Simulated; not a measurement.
# MnI2, a composed functional +U: a self-consistent calculation at fixed positions

Program: an electronic-structure code (development build), plane waves with its own PAW datasets. The cell is strained, with displaced atoms. It was generated, and needn't be a real material.

## Input

Lengths are in Å, energies in eV and positions fractional. Keys for the starting density, mixing and convergence are left out.

```yaml
crystal:
  lattice:
    - [4.158419, 0.002925, 0.001167]
    - [-2.076677, 3.609121, 0.001598]
    - [0.001913, 0.00413, 6.813782]
  atoms:
    - { symbol: Mn, position: [0.062335, 0.028262, 0.000991] }
    - { symbol: I, position: [0.313487, 0.631512, 0.206747] }
    - { symbol: I, position: [0.659887, 0.369628, 0.750426] }
kpoints:
  mp_grid: { grid: [5, 5, 3], shift: [0.0, 0.0, 0.0] }
magnetization:
  spin_polarized: true
scf:
  occupations: { method: tetrahedron }
hamiltonian:
  pseudopotentials: { kind: paw }
  xc: { exchange: r2scan, correlation: pbesol }
  hubbard:
    projectors: all-electron-ortho-atomic
    sites: [{ species: Mn, l: d, u_eff: 2.06 }]
basis:
  ecutwfc: 500
```

## Result

- Free energy: -18985.5926 eV per cell, -6328.5309 eV per atom (its zero depends on the PAW datasets)
- Valence electrons: 49
- k-points at the start of the run: 38
- Spin: collinear
- Total spin moment of the cell: about 5.0 μB

Electrons near each atom are the smooth valence density's integral over a sphere (radii in Å: Mn 1.40, I 1.40). The spheres may overlap, only waves up to 11 Å⁻¹ are summed, and the values aren't ionic charges. The spin moments are the program's own, from other spheres that don't overlap.

| Atom | Electrons | Spin moment, μB |
|---|---|---|
| Mn 1 | 13.84 | 4.49 |
| I 2 | 15.23 | 0.05 |
| I 3 | 15.17 | 0.06 |

Eigenvalues of the Hubbard occupation matrices (spin up; spin down):

- Mn 1 3d: 0.99 1.00 1.00 1.00 1.00; 0.02 0.03 0.03 0.10 0.13

Long-wave Fourier components of the smooth valence density, as its integral over the cell times exp(-iG·r), in electrons:

| h k l | d, Å | Re | Im |
|---|---|---|---|
| 0 0 1 | 6.814 | 17.7 | 0.53 |
| 0 1 0 | 3.611 | -4.81 | -1.95 |
| 1 0 0 | 3.606 | -0.38 | -5.23 |
| 1 -1 0 | 3.601 | 3.26 | -3.07 |
| 0 0 2 | 3.407 | -9.74 | -5.86 |
| 0 1 1 | 3.192 | 23.8 | -0.19 |
| 0 1 -1 | 3.189 | -6.88 | 0.57 |
| 1 0 1 | 3.188 | -9.82 | -8.53 |
| 1 0 -1 | 3.186 | 27.1 | -4.88 |
| 1 -1 -1 | 3.184 | -10.5 | -1.23 |
| 1 -1 1 | 3.184 | 28.8 | 1.82 |
| 0 1 2 | 2.479 | 22.8 | 2.00 |
| 1 0 2 | 2.478 | 11.5 | -2.45 |
| 0 1 -2 | 2.476 | 16.3 | -3.55 |

This state isn't known to be the ground state.
